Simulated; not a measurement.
# Pd2CdDy, PBE: a self-consistent calculation at fixed positions

Program: an electronic-structure code (development build), plane waves with its own PAW datasets. The cell is a known structure type with other elements put in, then strained and with its atoms displaced. It was generated, and needn't be a real material.

## Input

Lengths are in Å, energies in eV and positions fractional. Keys for the starting density, mixing and convergence are left out.

```yaml
crystal:
  lattice:
    - [-0.067676, 3.436888, 3.366461]
    - [3.353634, -0.081849, 3.380634]
    - [3.32124, 3.418667, -0.049455]
  atoms:
    - { symbol: Pd, position: [0.279262, 0.211881, 0.239671] }
    - { symbol: Pd, position: [0.716676, 0.789768, 0.739958] }
    - { symbol: Cd, position: [0.050443, 0.982396, 0.960418] }
    - { symbol: Dy, position: [0.499909, 0.48267, 0.490759] }
kpoints:
  mp_grid: { grid: [5, 5, 5], shift: [0.0, 0.5, 0.5] }
magnetization:
  spin_polarized: false
scf:
  occupations: { method: fermi_dirac }
  lower_state_search: "off"
hamiltonian:
  pseudopotentials: { kind: paw }
  xc: pbe
basis:
  ecutwfc: 420
```

## Result

- Free energy: -32804.3165 eV per cell, -8201.0791 eV per atom (its zero depends on the PAW datasets)
- Energy extrapolated to zero smearing: -32803.9013 eV per cell
- Valence electrons: 76
- k-points at the start of the run: 63
- Spin: not polarised

Electrons near each atom are the smooth valence density's integral over a sphere (radii in Å: Pd 1.40, Cd 1.40, Dy 1.40). The spheres may overlap, only waves up to 11 Å⁻¹ are summed, and the values aren't ionic charges.

| Atom | Electrons |
|---|---|
| Pd 1 | 17.24 |
| Pd 2 | 17.27 |
| Cd 3 | 18.82 |
| Dy 4 | 17.96 |

Long-wave Fourier components of the smooth valence density, as its integral over the cell times exp(-iG·r), in electrons:

| h k l | d, Å | Re | Im |
|---|---|---|---|
| 0 1 0 | 3.988 | 7.53 | 0.07 |
| 1 0 0 | 3.967 | -5.51 | -4.98 |
| 0 0 1 | 3.939 | 0.32 | 2.99 |
| 1 1 1 | 3.864 | -0.39 | -1.90 |
| 1 0 1 | 3.467 | 3.23 | -2.14 |
| 1 1 0 | 3.398 | 2.37 | -1.68 |
| 0 1 1 | 3.370 | 2.43 | 5.93 |
| 1 -1 0 | 2.453 | 38.5 | -5.59 |
| 0 1 -1 | 2.450 | 40.7 | -2.32 |
| 1 0 -1 | 2.406 | 38.6 | -7.57 |
| 2 1 1 | 2.404 | 39.8 | 0.30 |
| 1 1 2 | 2.382 | 39.4 | 8.06 |
| 1 2 1 | 2.380 | 38.9 | 5.73 |
| 1 -1 1 | 2.107 | -6.34 | -1.86 |

This state isn't known to be the ground state.
